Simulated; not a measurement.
# SeRb2F6, a composed functional: a self-consistent calculation at fixed positions

Program: an electronic-structure code (development build), plane waves with its own PAW datasets. The cell is a known structure type with other elements put in, then strained and with its atoms displaced. It was generated, and needn't be a real material.

## Input

Lengths are in Å, energies in eV and positions fractional. Keys for the starting density, mixing and convergence are left out.

```yaml
crystal:
  lattice:
    - [-0.163819, 4.516061, 4.299839]
    - [4.18863, 0.023909, 4.11211]
    - [4.363065, 4.502767, -0.150525]
  atoms:
    - { symbol: Se, position: [0.983878, 0.992312, 0.997808] }
    - { symbol: Rb, position: [0.247215, 0.242775, 0.274022] }
    - { symbol: Rb, position: [0.72981, 0.755593, 0.782385] }
    - { symbol: F, position: [0.768667, 0.240929, 0.226622] }
    - { symbol: F, position: [0.256108, 0.774816, 0.240686] }
    - { symbol: F, position: [0.249919, 0.767115, 0.740578] }
    - { symbol: F, position: [0.757403, 0.246031, 0.739886] }
    - { symbol: F, position: [0.247741, 0.257287, 0.748931] }
    - { symbol: F, position: [0.770672, 0.741145, 0.227008] }
kpoints:
  mp_grid: { grid: [4, 4, 4], shift: [0.5, 0.5, 0.5] }
magnetization:
  spin_polarized: false
scf:
  occupations: { method: fermi_dirac }
  lower_state_search: "off"
hamiltonian:
  pseudopotentials: { kind: paw }
  xc: { exchange: r2scan, correlation: pbe }
basis:
  ecutwfc: 500
```

## Result

- Free energy: -16892.7376 eV per cell, -1876.9708 eV per atom (its zero depends on the PAW datasets)
- Energy extrapolated to zero smearing: -16892.7376 eV per cell
- Valence electrons: 76
- k-points at the start of the run: 32
- Spin: not polarised

Electrons near each atom are the smooth valence density's integral over a sphere (radii in Å: Se 1.40, Rb 1.40, F 0.96). The spheres may overlap, only waves up to 11 Å⁻¹ are summed, and the values aren't ionic charges.

| Atom | Electrons |
|---|---|
| Se 1 | 14.50 |
| Rb 2 | 7.47 |
| Rb 3 | 7.46 |
| F 4 | 6.65 |
| F 5 | 6.62 |
| F 6 | 6.64 |
| F 7 | 6.62 |
| F 8 | 6.62 |
| F 9 | 6.66 |

Long-wave Fourier components of the smooth valence density, as its integral over the cell times exp(-iG·r), in electrons:

| h k l | d, Å | Re | Im |
|---|---|---|---|
| 1 0 0 | 5.196 | 14.2 | 0.99 |
| 0 0 1 | 5.176 | 15.0 | 0.34 |
| 1 1 1 | 4.933 | 11.8 | 2.05 |
| 0 1 0 | 4.897 | 15.1 | 0.47 |
| 1 0 1 | 4.497 | 13.2 | 3.29 |
| 0 1 1 | 4.348 | 13.4 | 2.79 |
| 1 1 0 | 4.271 | 13.0 | -0.81 |
| 1 0 -1 | 3.174 | 8.53 | 5.27 |
| 1 1 2 | 3.130 | 7.86 | -0.95 |
| 1 -1 0 | 3.121 | 8.29 | 0.56 |
| 2 1 1 | 3.111 | 7.93 | 3.51 |
| 0 1 -1 | 3.084 | 8.08 | 2.70 |
| 1 2 1 | 2.934 | 7.32 | -0.03 |
| 2 0 1 | 2.716 | 11.7 | 2.04 |

This state isn't known to be the ground state.
